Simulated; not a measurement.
# Gd6Pd6Cd6, PBE: a self-consistent calculation at fixed positions

Program: an electronic-structure code (development build), plane waves with its own PAW datasets. The cell is a slab in vacuum. It was generated, and needn't be a real material.

## Input

Lengths are in Å, energies in eV and positions fractional. Keys for the starting density, mixing and convergence are left out.

```yaml
crystal:
  lattice:
    - [3.793646, 0.0, 0.0]
    - [-0.26279, -7.306356, 0.0]
    - [0.0, 0.0, 22.110833]
  atoms:
    - { symbol: Gd, position: [0.985638, 0.776624, 0.20185] }
    - { symbol: Gd, position: [0.913391, 0.290499, 0.489523] }
    - { symbol: Gd, position: [0.977302, 0.270684, 0.147108] }
    - { symbol: Gd, position: [0.951271, 0.766642, 0.435897] }
    - { symbol: Gd, position: [0.001577, 0.665077, 0.026391] }
    - { symbol: Gd, position: [0.959803, 0.183629, 0.326374] }
    - { symbol: Pd, position: [0.969055, 0.067459, 0.036766] }
    - { symbol: Pd, position: [0.988057, 0.5851, 0.315912] }
    - { symbol: Pd, position: [0.457159, 0.066181, 0.224434] }
    - { symbol: Pd, position: [0.436505, 0.560568, 0.510921] }
    - { symbol: Pd, position: [0.500543, 0.562155, 0.131661] }
    - { symbol: Pd, position: [0.490137, 0.098709, 0.413278] }
    - { symbol: Cd, position: [0.510238, 0.947856, 0.114436] }
    - { symbol: Cd, position: [0.441566, 0.470155, 0.389161] }
    - { symbol: Cd, position: [0.466336, 0.428837, 0.247592] }
    - { symbol: Cd, position: [0.444637, 0.962947, 0.536782] }
    - { symbol: Cd, position: [0.50168, 0.317593, 0.037384] }
    - { symbol: Cd, position: [0.481644, 0.820934, 0.319408] }
kpoints:
  mp_grid: { grid: [5, 3, 1], shift: [0.5, 0.0, 0.0] }
magnetization:
  spin_polarized: false
scf:
  occupations: { method: fermi_dirac }
  lower_state_search: "off"
hamiltonian:
  pseudopotentials: { kind: paw }
  xc: pbe
basis:
  ecutwfc: 420
```

## Result

- Free energy: -147321.0184 eV per cell, -8184.5010 eV per atom (its zero depends on the PAW datasets)
- Energy extrapolated to zero smearing: -147318.4187 eV per cell
- Valence electrons: 336
- k-points at the start of the run: 8
- Spin: not polarised

Electrons near each atom are the smooth valence density's integral over a sphere (radii in Å: Gd 1.40, Pd 1.40, Cd 1.40). The spheres may overlap, only waves up to 11 Å⁻¹ are summed, and the values aren't ionic charges.

| Atom | Electrons |
|---|---|
| Gd 1 | 16.01 |
| Gd 2 | 15.98 |
| Gd 3 | 16.01 |
| Gd 4 | 15.92 |
| Gd 5 | 15.84 |
| Gd 6 | 15.99 |
| Pd 7 | 17.36 |
| Pd 8 | 17.65 |
| Pd 9 | 17.49 |
| Pd 10 | 17.32 |
| Pd 11 | 17.44 |
| Pd 12 | 17.47 |
| Cd 13 | 19.06 |
| Cd 14 | 19.09 |
| Cd 15 | 19.02 |
| Cd 16 | 18.72 |
| Cd 17 | 18.93 |
| Cd 18 | 19.05 |

Long-wave Fourier components of the smooth valence density, as its integral over the cell times exp(-iG·r), in electrons:

| h k l | d, Å | Re | Im |
|---|---|---|---|
| 0 0 1 | 22.111 | -25.1 | -181 |
| 0 0 2 | 11.055 | 36.2 | -11.2 |
| 0 0 3 | 7.370 | -10.8 | -42.2 |
| 0 1 0 | 7.306 | -3.61 | -4.29 |
| 0 1 1 | 6.937 | 5.66 | -1.59 |
| 0 1 -1 | 6.937 | 6.35 | -16.8 |
| 0 1 2 | 6.096 | 1.08 | -25.9 |
| 0 1 -2 | 6.096 | 9.21 | 6.73 |
| 0 0 4 | 5.528 | 26.3 | -33.0 |
| 0 1 3 | 5.189 | -18.3 | 0.06 |
| 0 1 -3 | 5.189 | 2.82 | -2.39 |
| 0 0 5 | 4.422 | -11.3 | -3.96 |
| 0 1 4 | 4.408 | -3.00 | -9.41 |
| 0 1 -4 | 4.408 | -7.73 | -3.55 |

This state isn't known to be the ground state.
